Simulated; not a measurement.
# VP, PBE +U: a self-consistent calculation at fixed positions

Program: an electronic-structure code (development build), plane waves with its own PAW datasets. The cell is a known structure type with other elements put in, at an estimated volume. It was generated, and needn't be a real material.

## Input

Lengths are in Å, energies in eV and positions fractional. Keys for the starting density, mixing and convergence are left out.

```yaml
crystal:
  lattice:
    - [0.0, 2.50325071, 2.50325071]
    - [2.50325071, 0.0, 2.50325071]
    - [2.50325071, 2.50325071, 0.0]
  atoms:
    - { symbol: V, position: [0.0, 0.0, 0.0], spin: 2.0 }
    - { symbol: P, position: [0.5, 0.5, 0.5] }
kpoints:
  mp_grid: { grid: [6, 6, 6], shift: [0.0, 0.0, 0.0] }
magnetization:
  spin_polarized: true
scf:
  occupations: { method: gaussian, width: 0.0489 }
hamiltonian:
  pseudopotentials: { kind: paw }
  xc: pbe
  hubbard:
    projectors: all-electron-ortho-atomic
    sites: [{ species: V, l: d, u_eff: 3.63 }]
basis:
  ecutwfc: 420
```

## Result

- Free energy: -3666.0044 eV per cell, -1833.0022 eV per atom (its zero depends on the PAW datasets)
- Energy extrapolated to zero smearing: -3666.0042 eV per cell
- Valence electrons: 18
- k-points at the start of the run: 112 (the crystal's symmetry wasn't imposed)
- Spin: collinear
- Total spin moment of the cell: about 2.0 μB

Electrons near each atom are the smooth valence density's integral over a sphere (radii in Å: V 1.40, P 1.39). The spheres may overlap, only waves up to 11 Å⁻¹ are summed, and the values aren't ionic charges. The spin moments are the program's own, from other spheres that don't overlap.

| Atom | Electrons | Spin moment, μB |
|---|---|---|
| V 1 | 12.15 | 1.93 |
| P 2 | 4.83 | -0.17 |

Eigenvalues of the Hubbard occupation matrices (spin up; spin down):

- V 1 3d: 0.16 0.46 0.46 0.96 0.96; 0.07 0.07 0.09 0.26 0.26

Long-wave Fourier components of the smooth valence density, as the integral over the cell of the density times exp(-iG·r), in electrons:

| h k l | d, Å | Re | Im |
|---|---|---|---|
| 0 0 1 | 2.890 | 6.39 | 0.00 |
| 0 1 0 | 2.890 | 6.45 | 0.00 |
| 1 0 0 | 2.890 | 6.39 | 0.00 |
| 1 1 1 | 2.890 | 6.39 | 0.00 |
| 0 1 1 | 2.503 | 8.28 | 0.00 |
| 1 0 1 | 2.503 | 8.28 | 0.00 |
| 1 1 0 | 2.503 | 8.28 | 0.00 |
| 0 1 -1 | 1.770 | 5.03 | 0.00 |
| 1 0 -1 | 1.770 | 4.86 | 0.00 |
| 1 1 2 | 1.770 | 4.86 | 0.00 |
| 1 2 1 | 1.770 | 5.03 | 0.00 |
| 1 -1 0 | 1.770 | 5.03 | 0.00 |
| 2 1 1 | 1.770 | 4.86 | 0.00 |
| 0 1 2 | 1.510 | 3.93 | 0.00 |

This state isn't known to be the ground state.
